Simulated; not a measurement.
# As2I6, PBE: a self-consistent calculation at fixed positions

Program: an electronic-structure code (development build), plane waves with its own PAW datasets. The cell is strained, with displaced atoms. It was generated, and needn't be a real material.

## Input

Lengths are in Å, energies in eV and positions fractional. Keys for the starting density, mixing and convergence are left out.

```yaml
crystal:
  lattice:
    - [3.620532, 6.111521, 0.077701]
    - [-3.595887, 6.097292, 0.028567]
    - [0.040491, -4.008784, 7.06078]
  atoms:
    - { symbol: As, position: [0.202976, 0.169319, 0.578423] }
    - { symbol: As, position: [0.861102, 0.748066, 0.396926] }
    - { symbol: I, position: [0.488985, 0.990236, 0.261596] }
    - { symbol: I, position: [0.734747, 0.404695, 0.255346] }
    - { symbol: I, position: [0.05313, 0.746718, 0.247293] }
    - { symbol: I, position: [0.548159, 0.946026, 0.743044] }
    - { symbol: I, position: [0.230445, 0.557033, 0.722698] }
    - { symbol: I, position: [0.923488, 0.265303, 0.775044] }
kpoints:
  mp_grid: { grid: [3, 3, 3], shift: [0.0, 0.5, 0.5] }
magnetization:
  spin_polarized: false
scf:
  occupations: { method: fermi_dirac }
  lower_state_search: "off"
hamiltonian:
  pseudopotentials: { kind: paw }
  xc: pbe
basis:
  ecutwfc: 420
```

## Result

- Free energy: -54788.6557 eV per cell, -6848.5820 eV per atom (its zero depends on the PAW datasets)
- Energy extrapolated to zero smearing: -54788.6557 eV per cell
- Valence electrons: 132
- k-points at the start of the run: 14
- Spin: not polarised

Electrons near each atom are the smooth valence density's integral over a sphere (radii in Å: As 1.40, I 1.40). The spheres may overlap, only waves up to 11 Å⁻¹ are summed, and the values aren't ionic charges.

| Atom | Electrons |
|---|---|
| As 1 | 13.98 |
| As 2 | 14.41 |
| I 3 | 15.16 |
| I 4 | 15.08 |
| I 5 | 15.34 |
| I 6 | 15.17 |
| I 7 | 15.10 |
| I 8 | 15.05 |

Long-wave Fourier components of the smooth valence density, as its integral over the cell times exp(-iG·r), in electrons:

| h k l | d, Å | Re | Im |
|---|---|---|---|
| 0 0 1 | 7.095 | -25.2 | -2.09 |
| 1 0 0 | 6.005 | 10.9 | 2.96 |
| 0 1 0 | 5.949 | 7.08 | 4.24 |
| 1 1 -1 | 5.841 | 7.73 | 1.23 |
| 0 1 -1 | 5.365 | -28.9 | -3.07 |
| 1 1 0 | 5.335 | -24.9 | -0.33 |
| 1 0 -1 | 5.324 | -29.6 | 6.07 |
| 1 0 1 | 4.086 | 15.2 | 4.57 |
| 0 1 1 | 4.032 | 17.7 | -2.93 |
| 1 1 -2 | 3.977 | 3.85 | -1.41 |
| 1 -1 0 | 3.608 | -23.1 | -3.60 |
| 2 1 -1 | 3.550 | -12.5 | -10.4 |
| 0 0 2 | 3.547 | -58.3 | 2.17 |
| 1 2 -1 | 3.539 | 1.09 | 1.18 |

This state isn't known to be the ground state.
